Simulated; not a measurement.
# ReBr6K2, a composed functional: a self-consistent calculation at fixed positions

Program: an electronic-structure code (development build), plane waves with its own PAW datasets. The cell is a slab in vacuum. It was generated, and needn't be a real material.

## Input

Lengths are in Å, energies in eV and positions fractional. Keys for the starting density, mixing and convergence are left out.

```yaml
crystal:
  lattice:
    - [7.282894, 0.0, 0.0]
    - [-3.384728, 6.142794, 0.0]
    - [0.0, 0.0, 17.929205]
  atoms:
    - { symbol: Re, position: [0.83755, 0.167326, 0.172487] }
    - { symbol: Br, position: [0.156402, 0.3234, 0.086409] }
    - { symbol: Br, position: [0.9937, 0.492309, 0.253824] }
    - { symbol: Br, position: [0.522834, 0.022667, 0.252846] }
    - { symbol: Br, position: [0.678768, 0.84955, 0.09252] }
    - { symbol: Br, position: [0.997668, 0.010014, 0.254429] }
    - { symbol: Br, position: [0.674824, 0.326131, 0.088983] }
    - { symbol: K, position: [0.498542, 0.503135, 0.255378] }
    - { symbol: K, position: [0.169355, 0.834496, 0.083735] }
kpoints:
  mp_grid: { grid: [3, 3, 1], shift: [0.0, 0.5, 0.0] }
magnetization:
  spin_polarized: false
scf:
  occupations: { method: fermi_dirac }
  lower_state_search: "off"
hamiltonian:
  pseudopotentials: { kind: paw }
  xc: { exchange: { b88: 0.78, rpw86: 0.22 }, correlation: lda }
basis:
  ecutwfc: 420
```

## Result

- Free energy: -31179.0719 eV per cell, -3464.3413 eV per atom (its zero depends on the PAW datasets)
- Energy extrapolated to zero smearing: -31178.9014 eV per cell
- Valence electrons: 75
- k-points at the start of the run: 5
- Spin: not polarised

Electrons near each atom are the smooth valence density's integral over a sphere (radii in Å: Re 1.40, Br 1.40, K 1.40). The spheres may overlap, only waves up to 11 Å⁻¹ are summed, and the values aren't ionic charges.

| Atom | Electrons |
|---|---|
| Re 1 | 13.64 |
| Br 2 | 6.14 |
| Br 3 | 6.17 |
| Br 4 | 6.17 |
| Br 5 | 6.20 |
| Br 6 | 6.18 |
| Br 7 | 6.17 |
| K 8 | 7.79 |
| K 9 | 7.78 |

Long-wave Fourier components of the smooth valence density, as the integral over the cell of the density times exp(-iG·r), in electrons:

| h k l | d, Å | Re | Im |
|---|---|---|---|
| 0 0 1 | 17.929 | 31.1 | -57.6 |
| 0 0 2 | 8.965 | -22.7 | -34.4 |
| 1 0 0 | 6.379 | 6.81 | 11.1 |
| 1 -1 0 | 6.149 | -5.97 | 10.8 |
| 0 1 0 | 6.143 | 6.46 | -11.6 |
| 1 0 1 | 6.010 | 14.9 | -0.94 |
| 1 0 -1 | 6.010 | -5.69 | 8.88 |
| 0 0 3 | 5.976 | -12.5 | 1.40 |
| 1 -1 1 | 5.817 | 5.73 | 8.44 |
| 1 -1 -1 | 5.817 | -14.1 | -0.23 |
| 0 1 1 | 5.811 | -5.83 | -9.09 |
| 0 1 -1 | 5.811 | 14.9 | 0.35 |
| 1 0 2 | 5.197 | 6.93 | -14.2 |
| 1 0 -2 | 5.197 | -8.35 | -1.27 |

This state isn't known to be the ground state.
